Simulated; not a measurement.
# Co2B2Y, HSE06: a self-consistent calculation at fixed positions

Program: an electronic-structure code (development build), plane waves with its own PAW datasets. The cell matches entry 1511008 of the Crystallography Open Database, at 1.047 times its volume per atom.

## Input

Lengths are in Å, energies in eV and positions fractional. Keys for the starting density, mixing and convergence are left out.

```yaml
crystal:
  lattice:
    - [0.0, 3.618228, 0.0]
    - [3.618228, 0.0, 0.0]
    - [1.809114, 1.809114, -4.737309]
  atoms:
    - { symbol: Co, position: [0.75, 0.25, 0.5], spin: 3.0 }
    - { symbol: Co, position: [0.25, 0.75, 0.5], spin: 3.0 }
    - { symbol: B, position: [0.378, 0.378, 0.244] }
    - { symbol: B, position: [0.622, 0.622, 0.756] }
    - { symbol: "Y", position: [0.0, 0.0, 0.0] }
kpoints:
  mp_grid: { grid: [5, 5, 4], shift: [0, 0, 0] }
magnetization:
  spin_polarized: true
scf:
  occupations: { method: fermi_dirac }
hamiltonian:
  pseudopotentials: { kind: paw }
  xc: hse06
basis:
  ecutwfc: 420
```

## Result

- Free energy: -14412.4931 eV per cell, -2882.4986 eV per atom (its zero depends on the PAW datasets)
- Energy extrapolated to zero smearing: -14412.4702 eV per cell
- Valence electrons: 51
- k-points at the start of the run: 33
- Spin: collinear
- Total spin moment of the cell: about 2.7 μB

Electrons near each atom are the smooth valence density's integral over a sphere (radii in Å: Co 1.39, B 1.15, Y 1.40). The spheres may overlap, only waves up to 11 Å⁻¹ are summed, and the values aren't ionic charges. The spin moments are the program's own, from other spheres that don't overlap.

| Atom | Electrons | Spin moment, μB |
|---|---|---|
| Co 1 | 17.03 | 1.67 |
| Co 2 | 17.03 | 1.69 |
| B 3 | 2.74 | -0.20 |
| B 4 | 2.74 | -0.20 |
| Y 5 | 8.92 | -0.02 |

Long-wave Fourier components of the smooth valence density, as its integral over the cell times exp(-iG·r), in electrons:

| h k l | d, Å | Re | Im |
|---|---|---|---|
| 0 0 1 | 4.737 | -21.8 | 0.00 |
| 0 1 0 | 3.380 | 3.61 | 0.01 |
| 0 1 1 | 3.380 | 3.61 | -0.01 |
| 1 0 0 | 3.380 | 3.61 | -0.01 |
| 1 0 1 | 3.380 | 3.61 | 0.01 |
| 1 1 1 | 2.558 | -16.7 | 0.00 |
| 1 -1 0 | 2.558 | -16.7 | 0.00 |
| 0 1 2 | 2.379 | 4.96 | -0.02 |
| 0 1 -1 | 2.379 | 4.96 | 0.02 |
| 1 0 2 | 2.379 | 4.96 | 0.02 |
| 1 0 -1 | 2.379 | 4.96 | -0.02 |
| 0 0 2 | 2.369 | 23.8 | 0.00 |
| 1 1 0 | 2.251 | 24.5 | 0.00 |
| 1 1 2 | 2.251 | 24.5 | 0.00 |

This state isn't known to be the ground state.
